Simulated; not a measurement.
# Fe2Ni4SeS7, a composed functional +U: a self-consistent calculation at fixed positions

Program: an electronic-structure code (development build), plane waves with its own PAW datasets. The cell is a crystal's, with a point defect. It was generated, and needn't be a real material.

## Input

Lengths are in Å, energies in eV and positions fractional. Keys for the starting density, mixing and convergence are left out.

```yaml
crystal:
  lattice:
    - [-0.060205, 4.724957, 4.820587]
    - [4.593598, 0.081833, 4.678548]
    - [4.599669, 4.588988, 0.075763]
  atoms:
    - { symbol: Fe, position: [0.105805, 0.127991, 0.134236] }
    - { symbol: Fe, position: [0.878612, 0.883852, 0.860542] }
    - { symbol: Ni, position: [0.527379, 0.482496, 0.492541] }
    - { symbol: Ni, position: [0.036016, 0.504348, 0.431087] }
    - { symbol: Ni, position: [0.500797, 0.516175, 0.020786] }
    - { symbol: Ni, position: [0.493276, 0.982925, 0.535562] }
    - { symbol: Se, position: [0.251302, 0.267201, 0.256688] }
    - { symbol: S, position: [0.290634, 0.756903, 0.699879] }
    - { symbol: S, position: [0.204577, 0.243607, 0.774717] }
    - { symbol: S, position: [0.761227, 0.297532, 0.687336] }
    - { symbol: S, position: [0.70041, 0.289798, 0.211438] }
    - { symbol: S, position: [0.71953, 0.753125, 0.752044] }
    - { symbol: S, position: [0.297413, 0.718098, 0.230182] }
    - { symbol: S, position: [0.716768, 0.773731, 0.26615] }
kpoints:
  mp_grid: { grid: [4, 4, 4], shift: [0.0, 0.5, 0.0] }
magnetization:
  spin_polarized: false
scf:
  occupations: { method: fermi_dirac }
  lower_state_search: "off"
hamiltonian:
  pseudopotentials: { kind: paw }
  xc:
    exchange: { pbe: { weight: 1.0, kappa: 0.789, mu: 0.1461 } }
    correlation: lda
  hubbard:
    projectors: all-electron-ortho-atomic
    sites:
      - { species: Fe, l: d, u_eff: 4.49 }
      - { species: Ni, l: d, u_eff: 2.6 }
basis:
  ecutwfc: 420
```

## Result

- Free energy: -44100.2318 eV per cell, -3150.0166 eV per atom (its zero depends on the PAW datasets)
- Energy extrapolated to zero smearing: -44100.1085 eV per cell
- Valence electrons: 162
- k-points at the start of the run: 32
- Spin: not polarised

Electrons near each atom are the smooth valence density's integral over a sphere (radii in Å: Fe 1.40, Ni 1.38, Se 1.40, S 1.32). The spheres may overlap, only waves up to 11 Å⁻¹ are summed, and the values aren't ionic charges.

| Atom | Electrons |
|---|---|
| Fe 1 | 16.64 |
| Fe 2 | 16.13 |
| Ni 3 | 18.43 |
| Ni 4 | 18.59 |
| Ni 5 | 19.23 |
| Ni 6 | 18.57 |
| Se 7 | 15.86 |
| S 8 | 5.64 |
| S 9 | 5.71 |
| S 10 | 5.69 |
| S 11 | 6.12 |
| S 12 | 5.71 |
| S 13 | 5.94 |
| S 14 | 5.57 |

Eigenvalues of the Hubbard occupation matrices (for one spin):

- Fe 1 3d: 0.49 0.56 0.72 0.88 0.90
- Fe 2 3d: 0.37 0.42 0.81 0.93 0.93
- Ni 3 3d: 0.69 0.80 0.96 0.96 0.97
- Ni 4 3d: 0.73 0.82 0.94 0.96 0.97
- Ni 5 3d: 0.76 0.78 0.95 0.96 0.97
- Ni 6 3d: 0.74 0.76 0.96 0.97 0.97

Long-wave Fourier components of the smooth valence density, as its integral over the cell times exp(-iG·r), in electrons:

| h k l | d, Å | Re | Im |
|---|---|---|---|
| 1 0 0 | 5.500 | -15.6 | -9.65 |
| 1 1 1 | 5.405 | 17.2 | 7.00 |
| 0 0 1 | 5.290 | -14.0 | -15.5 |
| 0 1 0 | 5.282 | -15.7 | -7.76 |
| 1 1 0 | 4.707 | -6.29 | -4.77 |
| 0 1 1 | 4.626 | -11.6 | 15.4 |
| 1 0 1 | 4.612 | -9.46 | -3.23 |
| 2 1 1 | 3.374 | -16.0 | -2.06 |
| 1 0 -1 | 3.322 | 34.9 | 5.98 |
| 1 -1 0 | 3.285 | 32.6 | 6.60 |
| 1 2 1 | 3.277 | -15.2 | 1.74 |
| 1 1 2 | 3.248 | -12.6 | -16.2 |
| 0 1 -1 | 3.220 | 31.7 | -13.7 |
| 2 1 0 | 2.880 | -38.9 | 20.5 |

This state isn't known to be the ground state.
